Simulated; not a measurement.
# Hf17Co17, a composed functional: a self-consistent calculation at fixed positions

Program: an electronic-structure code (development build), plane waves with its own PAW datasets. The cell is a slab in vacuum. It was generated, and needn't be a real material.

## Input

Lengths are in Å, energies in eV and positions fractional. Keys for the starting density, mixing and convergence are left out.

```yaml
crystal:
  lattice:
    - [3.246342, 0.0, 0.0]
    - [0.092085, -3.210384, 0.0]
    - [0.0, 0.0, 68.53091064]
  atoms:
    - { symbol: Hf, position: [0.433524, 0.498191, 0.14959653] }
    - { symbol: Hf, position: [0.457011, 0.51356, 0.1995041] }
    - { symbol: Hf, position: [0.434842, 0.556037, 0.239714] }
    - { symbol: Hf, position: [0.487059, 0.572931, 0.28645024] }
    - { symbol: Hf, position: [0.496234, 0.569514, 0.33367573] }
    - { symbol: Hf, position: [0.480793, 0.628616, 0.37758065] }
    - { symbol: Hf, position: [0.496258, 0.594679, 0.42228481] }
    - { symbol: Hf, position: [0.449506, 0.658066, 0.46977789] }
    - { symbol: Hf, position: [0.433215, 0.71543, 0.51282352] }
    - { symbol: Hf, position: [0.424294, 0.723847, 0.55714705] }
    - { symbol: Hf, position: [0.443943, 0.664323, 0.60386386] }
    - { symbol: Hf, position: [0.415823, 0.685211, 0.64753386] }
    - { symbol: Hf, position: [0.477366, 0.704704, 0.69524597] }
    - { symbol: Hf, position: [0.329873, 0.806741, 0.7404641] }
    - { symbol: Hf, position: [0.374751, 0.802343, 0.78545969] }
    - { symbol: Hf, position: [0.383024, 0.837662, 0.82840288] }
    - { symbol: Hf, position: [0.361845, 0.873311, 0.87596838] }
    - { symbol: Co, position: [0.952504, 0.988355, 0.12403162] }
    - { symbol: Co, position: [0.961099, 0.007955, 0.1730958] }
    - { symbol: Co, position: [0.981701, 0.01946, 0.21987443] }
    - { symbol: Co, position: [0.98897, 0.085854, 0.26585736] }
    - { symbol: Co, position: [0.969758, 0.071056, 0.31099955] }
    - { symbol: Co, position: [0.978376, 0.109721, 0.35473932] }
    - { symbol: Co, position: [0.961928, 0.144492, 0.39920591] }
    - { symbol: Co, position: [0.978121, 0.167232, 0.44631748] }
    - { symbol: Co, position: [0.953414, 0.182275, 0.49063218] }
    - { symbol: Co, position: [0.944784, 0.197763, 0.53866485] }
    - { symbol: Co, position: [0.960443, 0.238304, 0.58118237] }
    - { symbol: Co, position: [0.915781, 0.205799, 0.62604372] }
    - { symbol: Co, position: [0.888874, 0.224178, 0.67085385] }
    - { symbol: Co, position: [0.863769, 0.182052, 0.71837785] }
    - { symbol: Co, position: [0.922215, 0.23241, 0.76108877] }
    - { symbol: Co, position: [0.855703, 0.329416, 0.80816502] }
    - { symbol: Co, position: [0.848212, 0.316764, 0.85254241] }
kpoints:
  mp_grid: { grid: [6, 6, 1], shift: [0.5, 0.0, 0.0] }
magnetization:
  spin_polarized: false
scf:
  occupations: { method: fermi_dirac }
  lower_state_search: "off"
hamiltonian:
  pseudopotentials: { kind: paw }
  xc: { exchange: rpbe, correlation: lda }
efield:
  axis: 3
  dipole_correction: true
basis:
  ecutwfc: 420
```

## Result

- Free energy: -356628.0736 eV per cell, -10489.0610 eV per atom (its zero depends on the PAW datasets)
- Energy extrapolated to zero smearing: -356627.4131 eV per cell
- Valence electrons: 731
- k-points at the start of the run: 18
- Spin: not polarised

Electrons near each atom are the smooth valence density's integral over a sphere (radii in Å: Hf 1.40, Co 1.39). The spheres may overlap, only waves up to 11 Å⁻¹ are summed, and the values aren't ionic charges.

| Atom | Electrons |
|---|---|
| Hf 1 | 23.89 |
| Hf 2 | 24.09 |
| Hf 3 | 24.19 |
| Hf 4 | 24.05 |
| Hf 5 | 24.12 |
| Hf 6 | 24.10 |
| Hf 7 | 24.02 |
| Hf 8 | 24.13 |
| Hf 9 | 24.04 |
| Hf 10 | 24.18 |
| Hf 11 | 24.11 |
| Hf 12 | 24.08 |
| Hf 13 | 24.07 |
| Hf 14 | 24.26 |
| Hf 15 | 24.07 |
| Hf 16 | 24.12 |
| Hf 17 | 23.86 |
| Co 18 | 16.20 |
| Co 19 | 16.62 |
| Co 20 | 17.10 |
| Co 21 | 16.80 |
| Co 22 | 16.77 |
| Co 23 | 16.93 |
| Co 24 | 16.88 |
| Co 25 | 16.75 |
| Co 26 | 16.94 |
| Co 27 | 16.92 |
| Co 28 | 16.82 |
| Co 29 | 16.94 |
| Co 30 | 16.76 |
| Co 31 | 16.95 |
| Co 32 | 16.97 |
| Co 33 | 16.96 |
| Co 34 | 16.75 |

Long-wave Fourier components of the smooth valence density, as its integral over the cell times exp(-iG·r), in electrons:

| h k l | d, Å | Re | Im |
|---|---|---|---|
| 0 0 1 | 68.531 | -200 | 6.14 |
| 0 0 2 | 34.266 | -148 | 8.54 |
| 0 0 3 | 22.844 | -82.5 | 5.94 |
| 0 0 4 | 17.133 | -17.1 | -4.04 |
| 0 0 5 | 13.706 | 28.4 | -2.25 |
| 0 0 6 | 11.422 | 40.1 | -8.47 |
| 0 0 7 | 9.790 | 29.0 | -3.32 |
| 0 0 8 | 8.566 | 26.9 | 6.28 |
| 0 0 9 | 7.614 | -1.44 | -0.21 |
| 0 0 10 | 6.853 | -19.6 | -4.57 |
| 0 0 11 | 6.230 | -21.9 | -0.75 |
| 0 0 12 | 5.711 | -26.6 | 20.3 |
| 0 0 13 | 5.272 | -5.80 | 1.05 |
| 0 0 14 | 4.895 | 14.6 | 0.88 |

This state isn't known to be the ground state.
